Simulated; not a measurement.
# Lu5Se8Tl, a composed functional: a self-consistent calculation at fixed positions

Program: an electronic-structure code (development build), plane waves with its own PAW datasets. The cell is a known structure type with other elements put in, then strained and with its atoms displaced. It was generated, and needn't be a real material.

## Input

Lengths are in Å, energies in eV and positions fractional. Keys for the starting density, mixing and convergence are left out.

```yaml
crystal:
  lattice:
    - [0.014332, 3.909654, -0.030819]
    - [9.810068, -1.917284, -0.045508]
    - [2.382427, 0.084842, -9.285158]
  atoms:
    - { symbol: Lu, position: [0.146135, 0.320357, 0.491847] }
    - { symbol: Lu, position: [0.801958, 0.717118, 0.485494] }
    - { symbol: Lu, position: [0.797609, 0.593566, 0.824232] }
    - { symbol: Lu, position: [0.278921, 0.436374, 0.155522] }
    - { symbol: Se, position: [0.556667, 0.327933, 0.012074] }
    - { symbol: Se, position: [0.379631, 0.707812, 0.958295] }
    - { symbol: Se, position: [0.942412, 0.867888, 0.674739] }
    - { symbol: Se, position: [0.038801, 0.157413, 0.316703] }
    - { symbol: Lu, position: [0.459221, 0.002219, 0.514078] }
    - { symbol: Se, position: [0.296972, 0.51515, 0.673545] }
    - { symbol: Se, position: [0.737318, 0.505009, 0.314032] }
    - { symbol: Se, position: [0.528288, 0.177577, 0.705241] }
    - { symbol: Se, position: [0.384684, 0.836256, 0.320297] }
    - { symbol: Tl, position: [0.992698, 0.016451, 0.001908] }
kpoints:
  mp_grid: { grid: [5, 2, 2], shift: [0.0, 0.0, 0.5] }
magnetization:
  spin_polarized: false
scf:
  occupations: { method: fermi_dirac, width: 0.0499 }
  lower_state_search: "off"
hamiltonian:
  pseudopotentials: { kind: paw }
  xc: { exchange: rpw86, correlation: pbe }
basis:
  ecutwfc: 420
```

## Result

- Free energy: -129579.3979 eV per cell, -9255.6713 eV per atom (its zero depends on the PAW datasets)
- Energy extrapolated to zero smearing: -129579.3979 eV per cell
- Valence electrons: 266
- k-points at the start of the run: 10
- Spin: not polarised

Electrons near each atom are the smooth valence density's integral over a sphere (radii in Å: Lu 1.40, Se 1.40, Tl 1.40). The spheres may overlap, only waves up to 11 Å⁻¹ are summed, and the values aren't ionic charges.

| Atom | Electrons |
|---|---|
| Lu 1 | 22.89 |
| Lu 2 | 23.06 |
| Lu 3 | 23.06 |
| Lu 4 | 23.23 |
| Se 5 | 15.26 |
| Se 6 | 15.12 |
| Se 7 | 15.36 |
| Se 8 | 15.20 |
| Lu 9 | 23.01 |
| Se 10 | 15.25 |
| Se 11 | 15.27 |
| Se 12 | 15.03 |
| Se 13 | 15.22 |
| Tl 14 | 11.08 |

Long-wave Fourier components of the smooth valence density, as its integral over the cell times exp(-iG·r), in electrons:

| h k l | d, Å | Re | Im |
|---|---|---|---|
| 0 1 0 | 9.494 | -29.4 | 5.20 |
| 0 0 1 | 9.269 | -41.9 | 2.92 |
| 0 1 1 | 7.681 | -49.1 | 0.67 |
| 0 1 -1 | 5.922 | -8.64 | -7.39 |
| 0 2 0 | 4.747 | 6.71 | 4.19 |
| 0 2 1 | 4.743 | 41.9 | -8.85 |
| 0 1 2 | 4.658 | -2.70 | -1.44 |
| 0 0 2 | 4.635 | 22.0 | 5.08 |
| 0 2 -1 | 3.847 | -20.3 | -3.90 |
| 0 2 2 | 3.841 | 5.60 | -4.42 |
| 1 0 0 | 3.831 | -13.6 | -10.6 |
| 1 -1 0 | 3.826 | 32.2 | -3.93 |
| 0 1 -2 | 3.801 | 43.8 | 0.33 |
| 1 0 1 | 3.628 | -33.5 | -3.70 |

This state isn't known to be the ground state.
